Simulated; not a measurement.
# W2Be2B2, PBE: a self-consistent calculation at fixed positions

Program: an electronic-structure code (development build), plane waves with its own PAW datasets. The cell is a known structure type with other elements put in, then strained and with its atoms displaced. It was generated, and needn't be a real material.

## Input

Lengths are in Å, energies in eV and positions fractional. Keys for the starting density, mixing and convergence are left out.

```yaml
crystal:
  lattice:
    - [3.115226, 0.011766, 0.003627]
    - [1.532061, -6.779194, 0.00697]
    - [-0.003514, 0.002301, -2.994136]
  atoms:
    - { symbol: W, position: [0.912062, 0.186295, 0.822683] }
    - { symbol: W, position: [0.136, 0.819572, 0.307301] }
    - { symbol: Be, position: [0.324002, 0.410352, 0.238399] }
    - { symbol: Be, position: [0.723038, 0.596675, 0.747097] }
    - { symbol: B, position: [0.49825, 0.071968, 0.254669] }
    - { symbol: B, position: [0.471157, 0.915732, 0.792199] }
kpoints:
  mp_grid: { grid: [6, 3, 6], shift: [0.0, 0.0, 0.5] }
magnetization:
  spin_polarized: false
scf:
  occupations: { method: fermi_dirac }
  lower_state_search: "off"
hamiltonian:
  pseudopotentials: { kind: paw }
  xc: pbe
basis:
  ecutwfc: 420
```

## Result

- Free energy: -21266.3902 eV per cell, -3544.3984 eV per atom (its zero depends on the PAW datasets)
- Energy extrapolated to zero smearing: -21266.3411 eV per cell
- Valence electrons: 38
- k-points at the start of the run: 54
- Spin: not polarised

Electrons near each atom are the smooth valence density's integral over a sphere (radii in Å: W 1.40, Be 1.31, B 1.15). The spheres may overlap, only waves up to 11 Å⁻¹ are summed, and the values aren't ionic charges.

| Atom | Electrons |
|---|---|
| W 1 | 12.81 |
| W 2 | 13.01 |
| Be 3 | 1.94 |
| Be 4 | 1.96 |
| B 5 | 3.49 |
| B 6 | 3.68 |

Long-wave Fourier components of the smooth valence density, as its integral over the cell times exp(-iG·r), in electrons:

| h k l | d, Å | Re | Im |
|---|---|---|---|
| 0 1 0 | 6.785 | 11.8 | 0.05 |
| 0 2 0 | 3.393 | -8.80 | 0.56 |
| 1 0 0 | 3.041 | 8.03 | -2.00 |
| 1 1 0 | 3.031 | 10.6 | -2.60 |
| 0 0 1 | 2.994 | 1.05 | -0.36 |
| 0 1 -1 | 2.741 | -8.93 | -4.29 |
| 0 1 1 | 2.738 | 9.71 | -5.05 |
| 1 -1 0 | 2.575 | -4.83 | 0.23 |
| 1 2 0 | 2.557 | -0.67 | -0.24 |
| 0 3 0 | 2.262 | -9.09 | 0.53 |
| 0 2 -1 | 2.247 | -5.91 | -2.40 |
| 0 2 1 | 2.243 | 5.33 | -2.89 |
| 1 0 -1 | 2.136 | 5.57 | 1.42 |
| 1 1 -1 | 2.133 | -4.34 | -0.96 |

This state isn't known to be the ground state.
